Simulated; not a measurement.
# Cu4Pd2Si6, a composed functional: a self-consistent calculation at fixed positions

Program: an electronic-structure code (development build), plane waves with its own PAW datasets. The cell is a known structure type with other elements put in, at an estimated volume. It was generated, and needn't be a real material.

## Input

Lengths are in Å, energies in eV and positions fractional. Keys for the starting density, mixing and convergence are left out.

```yaml
crystal:
  lattice:
    - [3.659384, 6.338236, 0.0]
    - [-3.659384, 6.338236, 0.0]
    - [0.0, 0.0, 3.834813]
  atoms:
    - { symbol: Cu, position: [0.5, 0.5, 0.0] }
    - { symbol: Cu, position: [0.5, 0.0, 0.0] }
    - { symbol: Cu, position: [0.0, 0.5, 0.0] }
    - { symbol: Pd, position: [0.3333, 0.3334, 0.5] }
    - { symbol: Pd, position: [0.6666, 0.6667, 0.5] }
    - { symbol: Si, position: [0.16376, 0.16376, 0.5] }
    - { symbol: Si, position: [0.83624, 0.32752, 0.5] }
    - { symbol: Si, position: [0.67248, 0.16376, 0.5] }
    - { symbol: Si, position: [0.83624, 0.83624, 0.5] }
    - { symbol: Si, position: [0.16376, 0.67248, 0.5] }
    - { symbol: Si, position: [0.32752, 0.83624, 0.5] }
    - { symbol: Cu, position: [0.0, 0.0, 0.0] }
kpoints:
  mp_grid: { grid: [3, 3, 5], shift: [0.0, 0.0, 0.5] }
magnetization:
  spin_polarized: false
scf:
  occupations: { method: cold, width: 0.0848 }
  lower_state_search: "off"
hamiltonian:
  pseudopotentials: { kind: paw }
  xc: { exchange: { rpw86: 0.3, slater: 0.7 }, correlation: pbe }
basis:
  ecutwfc: 420
```

## Result

- Free energy: -43628.0905 eV per cell, -3635.6742 eV per atom (its zero depends on the PAW datasets)
- Energy extrapolated to zero smearing: -43628.0877 eV per cell
- Valence electrons: 136
- k-points at the start of the run: 12
- Spin: not polarised

Electrons near each atom are the smooth valence density's integral over a sphere (radii in Å: Cu 1.40, Pd 1.40, Si 1.40). The spheres may overlap, only waves up to 11 Å⁻¹ are summed, and the values aren't ionic charges.

| Atom | Electrons |
|---|---|
| Cu 1 | 18.32 |
| Cu 2 | 18.32 |
| Cu 3 | 18.32 |
| Pd 4 | 17.84 |
| Pd 5 | 17.84 |
| Si 6 | 4.12 |
| Si 7 | 4.12 |
| Si 8 | 4.12 |
| Si 9 | 4.12 |
| Si 10 | 4.12 |
| Si 11 | 4.12 |
| Cu 12 | 18.39 |

Long-wave Fourier components of the smooth valence density, as its integral over the cell times exp(-iG·r), in electrons:

| h k l | d, Å | Re | Im |
|---|---|---|---|
| 0 1 0 | 6.338 | -12.8 | 0.01 |
| 1 0 0 | 6.338 | -12.8 | -0.01 |
| 1 1 0 | 6.338 | -12.8 | 0.00 |
| 0 0 1 | 3.835 | 25.5 | 0.00 |
| 1 -1 0 | 3.659 | 23.2 | 0.02 |
| 1 2 0 | 3.659 | 23.2 | -0.01 |
| 2 1 0 | 3.659 | 23.2 | 0.01 |
| 0 1 1 | 3.281 | 10.7 | 0.00 |
| 0 1 -1 | 3.281 | 10.7 | 0.00 |
| 1 0 1 | 3.281 | 10.7 | 0.00 |
| 1 0 -1 | 3.281 | 10.7 | 0.00 |
| 1 1 1 | 3.281 | 10.7 | 0.00 |
| 1 1 -1 | 3.281 | 10.7 | 0.00 |
| 0 2 0 | 3.169 | 43.7 | 0.01 |

This state isn't known to be the ground state.
